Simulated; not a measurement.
# ZrSi2, a composed functional: a self-consistent calculation at fixed positions

Program: an electronic-structure code (development build), plane waves with its own PAW datasets. The cell is a known structure type with other elements put in, at an estimated volume. It was generated, and needn't be a real material.

## Input

Lengths are in Å, energies in eV and positions fractional. Keys for the starting density, mixing and convergence are left out.

```yaml
crystal:
  lattice:
    - [1.853991, 3.211206, 0.0]
    - [-1.853991, 3.211206, 0.0]
    - [0.0, 0.0, 4.123886]
  atoms:
    - { symbol: Zr, position: [0.0, 0.0, 0.0] }
    - { symbol: Si, position: [0.3333, 0.3334, 0.5] }
    - { symbol: Si, position: [0.6666, 0.6667, 0.5] }
kpoints:
  mp_grid: { grid: [6, 6, 5], shift: [0.0, 0.0, 0.0] }
magnetization:
  spin_polarized: false
scf:
  occupations: { method: cold, width: 0.033 }
  lower_state_search: "off"
hamiltonian:
  pseudopotentials: { kind: paw }
  xc: { exchange: r2scan, correlation: pbesol }
basis:
  ecutwfc: 500
```

## Result

- Free energy: -5484.6112 eV per cell, -1828.2037 eV per atom (its zero depends on the PAW datasets)
- Energy extrapolated to zero smearing: -5484.6111 eV per cell
- Valence electrons: 20
- k-points at the start of the run: 39
- Spin: not polarised

Electrons near each atom are the smooth valence density's integral over a sphere (radii in Å: Zr 1.40, Si 1.40). The spheres may overlap, only waves up to 11 Å⁻¹ are summed, and the values aren't ionic charges.

| Atom | Electrons |
|---|---|
| Zr 1 | 9.98 |
| Si 2 | 4.21 |
| Si 3 | 4.21 |

Long-wave Fourier components of the smooth valence density, as its integral over the cell times exp(-iG·r), in electrons:

| h k l | d, Å | Re | Im |
|---|---|---|---|
| 0 0 1 | 4.124 | 3.76 | 0.00 |
| 1 0 0 | 3.211 | 4.99 | 0.00 |
| 0 1 0 | 3.211 | 4.99 | 0.00 |
| 1 1 0 | 3.211 | 4.99 | 0.00 |
| 1 0 1 | 2.534 | 5.31 | 0.00 |
| 1 0 -1 | 2.534 | 5.31 | 0.00 |
| 0 1 1 | 2.534 | 5.31 | 0.00 |
| 0 1 -1 | 2.534 | 5.31 | 0.00 |
| 1 1 1 | 2.534 | 5.31 | 0.00 |
| 1 1 -1 | 2.534 | 5.31 | 0.00 |
| 0 0 2 | 2.062 | 3.52 | 0.00 |
| 1 -1 0 | 1.854 | 2.41 | 0.00 |
| 2 1 0 | 1.854 | 2.41 | 0.00 |
| 1 2 0 | 1.854 | 2.41 | 0.00 |

This state isn't known to be the ground state.
